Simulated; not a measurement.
# Pb2Pt2Mn2, a composed functional: a self-consistent calculation at fixed positions

Program: an electronic-structure code (development build), plane waves with its own PAW datasets. The cell is a known structure type with other elements put in, then strained and with its atoms displaced. It was generated, and needn't be a real material.

## Input

Lengths are in Å, energies in eV and positions fractional. Keys for the starting density, mixing and convergence are left out.

```yaml
crystal:
  lattice:
    - [4.665176, 0.086709, 0.016579]
    - [-2.257496, 4.006783, 0.012015]
    - [0.02136, 0.030207, 6.062073]
  atoms:
    - { symbol: Pb, position: [0.33302, 0.669538, 0.748605] }
    - { symbol: Pb, position: [0.658589, 0.328124, 0.245423] }
    - { symbol: Pt, position: [0.355342, 0.691363, 0.242734] }
    - { symbol: Pt, position: [0.652101, 0.34157, 0.748572] }
    - { symbol: Mn, position: [0.989345, 0.993016, 0.995127], spin: 4.5 }
    - { symbol: Mn, position: [0.983219, 0.98768, 0.49587], spin: 4.5 }
kpoints:
  mp_grid: { grid: [5, 5, 3], shift: [0.0, 0.0, 0.0] }
magnetization:
  spin_polarized: true
scf:
  occupations: { method: fermi_dirac }
hamiltonian:
  pseudopotentials: { kind: paw }
  xc:
    exchange: { pbe: { weight: 1.0, kappa: 1.03, mu: 0.2595 } }
    correlation: { pbe: { weight: 1.0, beta: 0.0451 } }
basis:
  ecutwfc: 420
```

## Result

- Free energy: -57055.2742 eV per cell, -9509.2124 eV per atom (its zero depends on the PAW datasets)
- Energy extrapolated to zero smearing: -57055.2098 eV per cell
- Valence electrons: 94
- k-points at the start of the run: 38
- Spin: collinear
- Total spin moment of the cell: about 8.3 μB

Electrons near each atom are the smooth valence density's integral over a sphere (radii in Å: Pb 1.40, Pt 1.40, Mn 1.40). The spheres may overlap, only waves up to 11 Å⁻¹ are summed, and the values aren't ionic charges. The spin moments are the program's own, from other spheres that don't overlap.

| Atom | Electrons | Spin moment, μB |
|---|---|---|
| Pb 1 | 12.24 | -0.01 |
| Pb 2 | 12.25 | -0.01 |
| Pt 3 | 17.08 | 0.15 |
| Pt 4 | 17.07 | 0.15 |
| Mn 5 | 13.96 | 3.98 |
| Mn 6 | 13.94 | 4.00 |

Long-wave Fourier components of the smooth valence density, as its integral over the cell times exp(-iG·r), in electrons:

| h k l | d, Å | Re | Im |
|---|---|---|---|
| 0 0 1 | 6.062 | 0.81 | 0.08 |
| 1 0 0 | 4.107 | -2.36 | 2.21 |
| 0 1 0 | 4.048 | 2.50 | 2.68 |
| 1 -1 0 | 3.977 | 2.41 | -0.54 |
| 1 0 1 | 3.417 | -5.37 | 0.20 |
| 1 0 -1 | 3.383 | 4.68 | -1.56 |
| 0 1 1 | 3.382 | 6.44 | -2.34 |
| 0 1 -1 | 3.351 | -6.79 | 2.23 |
| 1 -1 1 | 3.327 | 6.64 | 1.73 |
| 1 -1 -1 | 3.324 | -7.27 | -1.24 |
| 0 0 2 | 3.031 | -16.4 | -0.60 |
| 1 0 2 | 2.451 | 34.0 | 3.28 |
| 0 1 2 | 2.438 | 31.5 | 1.93 |
| 1 0 -2 | 2.426 | 34.4 | -0.37 |

This state isn't known to be the ground state.
